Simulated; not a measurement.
# Fe2C6N2H4, PBE: a self-consistent calculation at fixed positions

Program: an electronic-structure code (development build), plane waves with its own PAW datasets. The cell is a known structure type with other elements put in, at an estimated volume. It was generated, and needn't be a real material.

## Input

Lengths are in Å, energies in eV and positions fractional. Keys for the starting density, mixing and convergence are left out.

```yaml
crystal:
  lattice:
    - [3.633487, 0.0, 0.0]
    - [-0.370636, 6.303543, 0.0]
    - [-1.123738, -2.704776, 6.05767]
  atoms:
    - { symbol: Fe, position: [0.82947, 0.28716, 0.67842] }
    - { symbol: Fe, position: [0.17053, 0.71284, 0.32158] }
    - { symbol: C, position: [0.9608, 0.4511, 0.5414] }
    - { symbol: C, position: [0.0392, 0.5489, 0.4586] }
    - { symbol: "N", position: [0.6262, 0.0845, 0.8907] }
    - { symbol: "N", position: [0.3738, 0.9155, 0.1093] }
    - { symbol: C, position: [0.6109, 0.8877, 0.8488] }
    - { symbol: C, position: [0.3891, 0.1123, 0.1512] }
    - { symbol: H, position: [0.694291, 0.792002, 0.727452] }
    - { symbol: H, position: [0.305709, 0.207998, 0.272548] }
    - { symbol: C, position: [0.4886, 0.8096, 0.9612] }
    - { symbol: C, position: [0.5114, 0.1904, 0.0388] }
    - { symbol: H, position: [0.486989, 0.653662, 0.925754] }
    - { symbol: H, position: [0.513011, 0.346338, 0.074246] }
kpoints:
  mp_grid: { grid: [5, 3, 3], shift: [0.5, 0.0, 0.0] }
magnetization:
  spin_polarized: false
scf:
  occupations: { method: cold, width: 0.1075 }
  lower_state_search: "off"
hamiltonian:
  pseudopotentials: { kind: paw }
  xc: pbe
basis:
  ecutwfc: 420
```

## Result

- Free energy: -11270.3809 eV per cell, -805.0272 eV per atom (its zero depends on the PAW datasets)
- Energy extrapolated to zero smearing: -11270.3799 eV per cell
- Valence electrons: 70
- k-points at the start of the run: 23
- Spin: not polarised

Electrons near each atom are the smooth valence density's integral over a sphere (radii in Å: Fe 1.40, C 1.06, N 1.02, H 0.66). The spheres may overlap, only waves up to 11 Å⁻¹ are summed, and the values aren't ionic charges.

| Atom | Electrons |
|---|---|
| Fe 1 | 15.58 |
| Fe 2 | 15.58 |
| C 3 | 5.05 |
| C 4 | 5.05 |
| N 5 | 6.36 |
| N 6 | 6.36 |
| C 7 | 6.21 |
| C 8 | 6.21 |
| H 9 | 1.15 |
| H 10 | 1.15 |
| C 11 | 6.34 |
| C 12 | 6.34 |
| H 13 | 1.15 |
| H 14 | 1.15 |

Long-wave Fourier components of the smooth valence density, as its integral over the cell times exp(-iG·r), in electrons:

| h k l | d, Å | Re | Im |
|---|---|---|---|
| 0 0 1 | 6.058 | -0.54 | 0.00 |
| 0 1 0 | 5.756 | 1.43 | 0.00 |
| 0 1 -1 | 5.419 | -1.43 | 0.00 |
| 1 0 0 | 3.549 | 0.41 | 0.00 |
| 0 1 1 | 3.518 | 34.5 | 0.00 |
| 1 0 -1 | 3.382 | 3.98 | 0.00 |
| 0 1 -2 | 3.289 | 21.4 | 0.00 |
| 1 -1 0 | 3.224 | -36.1 | 0.00 |
| 0 2 -1 | 3.143 | 15.6 | 0.00 |
| 1 1 -1 | 3.049 | -20.1 | 0.00 |
| 0 0 2 | 3.029 | -6.47 | 0.00 |
| 1 -1 1 | 2.895 | -5.54 | 0.00 |
| 0 2 0 | 2.878 | -17.3 | 0.00 |
| 1 1 0 | 2.852 | 4.45 | 0.00 |

This state isn't known to be the ground state.
